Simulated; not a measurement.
# AsFe2Na3S6, PBE: a self-consistent calculation at fixed positions

Program: an electronic-structure code (development build), plane waves with its own PAW datasets. The cell is a known structure type with other elements put in, then strained and with its atoms displaced. It was generated, and needn't be a real material.

## Input

Lengths are in Å, energies in eV and positions fractional. Keys for the starting density, mixing and convergence are left out.

```yaml
crystal:
  lattice:
    - [3.114617, 5.335878, -0.050217]
    - [3.267384, -5.424155, -0.008335]
    - [2.192888, -0.005105, -6.192231]
  atoms:
    - { symbol: As, position: [0.022092, 0.007589, 0.985691] }
    - { symbol: Fe, position: [0.643616, 0.301669, 0.990272], spin: 4.0 }
    - { symbol: Fe, position: [0.348977, 0.70255, 0.975265], spin: 4.0 }
    - { symbol: Na, position: [0.497048, 0.512567, 0.480946] }
    - { symbol: Na, position: [0.848132, 0.168242, 0.512983] }
    - { symbol: Na, position: [0.184883, 0.843303, 0.507886] }
    - { symbol: S, position: [0.61028, 0.945232, 0.20493] }
    - { symbol: S, position: [0.099102, 0.406698, 0.790544] }
    - { symbol: S, position: [0.369369, 0.038754, 0.780063] }
    - { symbol: S, position: [0.950969, 0.631621, 0.215593] }
    - { symbol: S, position: [0.803572, 0.785582, 0.787811] }
    - { symbol: S, position: [0.272758, 0.258041, 0.168419] }
kpoints:
  mp_grid: { grid: [4, 4, 3], shift: [0.5, 0.5, 0.5] }
magnetization:
  spin_polarized: true
scf:
  occupations: { method: fermi_dirac }
hamiltonian:
  pseudopotentials: { kind: paw }
  xc: pbe
total_charge: -1
basis:
  ecutwfc: 420
```

## Result

- Free energy: -23685.5408 eV per cell, -1973.7951 eV per atom (its zero depends on the PAW datasets)
- Energy extrapolated to zero smearing: -23685.4358 eV per cell
- Valence electrons: 111
- k-points at the start of the run: 24
- Spin: collinear
- Total spin moment of the cell: about 0.1 μB

Electrons near each atom are the smooth valence density's integral over a sphere (radii in Å: As 1.40, Fe 1.40, Na 1.40, S 1.32). The spheres may overlap, only waves up to 11 Å⁻¹ are summed, and the values aren't ionic charges. The spin moments are the program's own, from other spheres that don't overlap.

| Atom | Electrons | Spin moment, μB |
|---|---|---|
| As 1 | 14.58 | 0.00 |
| Fe 2 | 15.42 | 3.03 |
| Fe 3 | 15.49 | -2.98 |
| Na 4 | 8.40 | 0.00 |
| Na 5 | 8.38 | 0.00 |
| Na 6 | 8.54 | 0.00 |
| S 7 | 5.47 | 0.01 |
| S 8 | 5.47 | -0.02 |
| S 9 | 5.65 | -0.01 |
| S 10 | 5.43 | -0.03 |
| S 11 | 5.53 | 0.00 |
| S 12 | 5.54 | 0.05 |

Long-wave Fourier components of the smooth valence density, as its integral over the cell times exp(-iG·r), in electrons:

| h k l | d, Å | Re | Im |
|---|---|---|---|
| 0 0 1 | 6.172 | 26.1 | 4.94 |
| 1 -1 0 | 5.378 | -2.26 | -1.38 |
| 0 1 0 | 5.302 | 7.21 | 1.10 |
| 1 0 0 | 5.173 | -2.05 | -5.03 |
| 0 1 1 | 4.792 | 3.18 | 0.56 |
| 1 0 1 | 4.721 | -0.89 | 0.08 |
| 1 -1 1 | 4.071 | -3.67 | -3.92 |
| 1 -1 -1 | 4.038 | -0.93 | -1.46 |
| 0 1 -1 | 3.534 | 4.16 | -3.59 |
| 1 0 -1 | 3.484 | -5.94 | -3.83 |
| 1 1 1 | 3.154 | 10.7 | 4.95 |
| 1 -2 0 | 3.117 | 9.62 | -0.17 |
| 0 1 2 | 3.100 | -1.77 | -4.71 |
| 1 0 2 | 3.088 | -3.51 | -4.55 |

This state isn't known to be the ground state.
